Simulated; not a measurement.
# BaCoCd2Se4, r2SCAN with spin-orbit coupling: a self-consistent calculation at fixed positions

Program: an electronic-structure code (development build), plane waves with its own PAW datasets. The cell is a known structure type with other elements put in, at an estimated volume. It was generated, and needn't be a real material.

## Input

Lengths are in Å, energies in eV and positions fractional. Keys for the starting density, mixing and convergence are left out.

```yaml
crystal:
  lattice:
    - [-3.538277, 3.729229, 4.145991]
    - [3.538277, -3.729229, 4.145991]
    - [3.538277, 3.729229, -4.145991]
  atoms:
    - { symbol: Ba, position: [0.0, 0.0, 0.0] }
    - { symbol: Co, position: [0.5, 0.5, 0.0], spin: 3, spin_axis: [0.53576, 0.56467, -0.62778] }
    - { symbol: Cd, position: [0.69269, 0.19269, 0.5] }
    - { symbol: Cd, position: [0.30731, 0.80731, 0.5] }
    - { symbol: Se, position: [0.52386, 0.53313, 0.40103] }
    - { symbol: Se, position: [0.1321, 0.12283, 0.59897] }
    - { symbol: Se, position: [0.47614, 0.87717, 0.00927] }
    - { symbol: Se, position: [0.8679, 0.46687, 0.99073] }
kpoints:
  mp_grid: { grid: [3, 4, 4], shift: [0.5, 0.0, 0.0] }
magnetization:
  noncollinear: true
  spin_orbit: true
scf:
  occupations: { method: cold, width: 0.0103 }
hamiltonian:
  pseudopotentials: { kind: paw_fr }
  xc: r2scan
total_charge: -1
basis:
  ecutwfc: 500
```

## Result

- Free energy: -49498.7432 eV per cell, -6187.3429 eV per atom (its zero depends on the PAW datasets)
- Energy extrapolated to zero smearing: -49498.7432 eV per cell
- Valence electrons: 132
- k-points at the start of the run: 48
- Spin: spinor wavefunctions
- Total spin moment of the cell: about (1.2, 1.2, -1.4) μB

Electrons near each atom are the smooth valence density's integral over a sphere (radii in Å: Ba 1.40, Co 1.39, Cd 1.40, Se 1.40). The spheres may overlap, only waves up to 11 Å⁻¹ are summed, and the values aren't ionic charges. The spin moments are the program's own, under a smooth weight round each atom that overlaps its neighbours', so an atom can show some of a neighbour's spin and they needn't add up to the total.

| Atom | Electrons | Spin moment (x, y, z), μB |
|---|---|---|
| Ba 1 | 7.33 | 0.00, 0.00, 0.00 |
| Co 2 | 16.25 | 1.16, 1.22, -1.36 |
| Cd 3 | 18.77 | -0.02, -0.02, 0.03 |
| Cd 4 | 18.77 | -0.02, -0.02, 0.03 |
| Se 5 | 15.15 | 0.01, 0.01, -0.01 |
| Se 6 | 15.15 | 0.01, 0.01, -0.01 |
| Se 7 | 15.15 | 0.01, 0.01, -0.01 |
| Se 8 | 15.15 | 0.01, 0.01, -0.01 |

Long-wave Fourier components of the smooth valence density, as its integral over the cell times exp(-iG·r), in electrons:

| h k l | d, Å | Re | Im |
|---|---|---|---|
| 0 1 -1 | 5.545 | -29.7 | 0.00 |
| 1 0 0 | 5.545 | -29.7 | 0.00 |
| 1 0 -1 | 5.383 | -3.64 | 0.00 |
| 0 1 0 | 5.383 | -3.64 | 0.00 |
| 1 -1 0 | 5.134 | -7.44 | 0.00 |
| 0 0 1 | 5.134 | -7.44 | 0.00 |
| 1 1 -1 | 4.146 | -33.2 | 0.00 |
| 1 -1 1 | 3.729 | 10.2 | 0.00 |
| 1 -1 -1 | 3.538 | 6.61 | 0.00 |
| 1 1 -2 | 3.225 | 35.5 | -34.4 |
| 2 0 -1 | 3.225 | 35.5 | 34.4 |
| 0 2 -1 | 3.225 | 35.5 | 34.4 |
| 1 1 0 | 3.225 | 35.5 | -34.4 |
| 0 1 -2 | 3.065 | 5.06 | 23.7 |

This state isn't known to be the ground state.
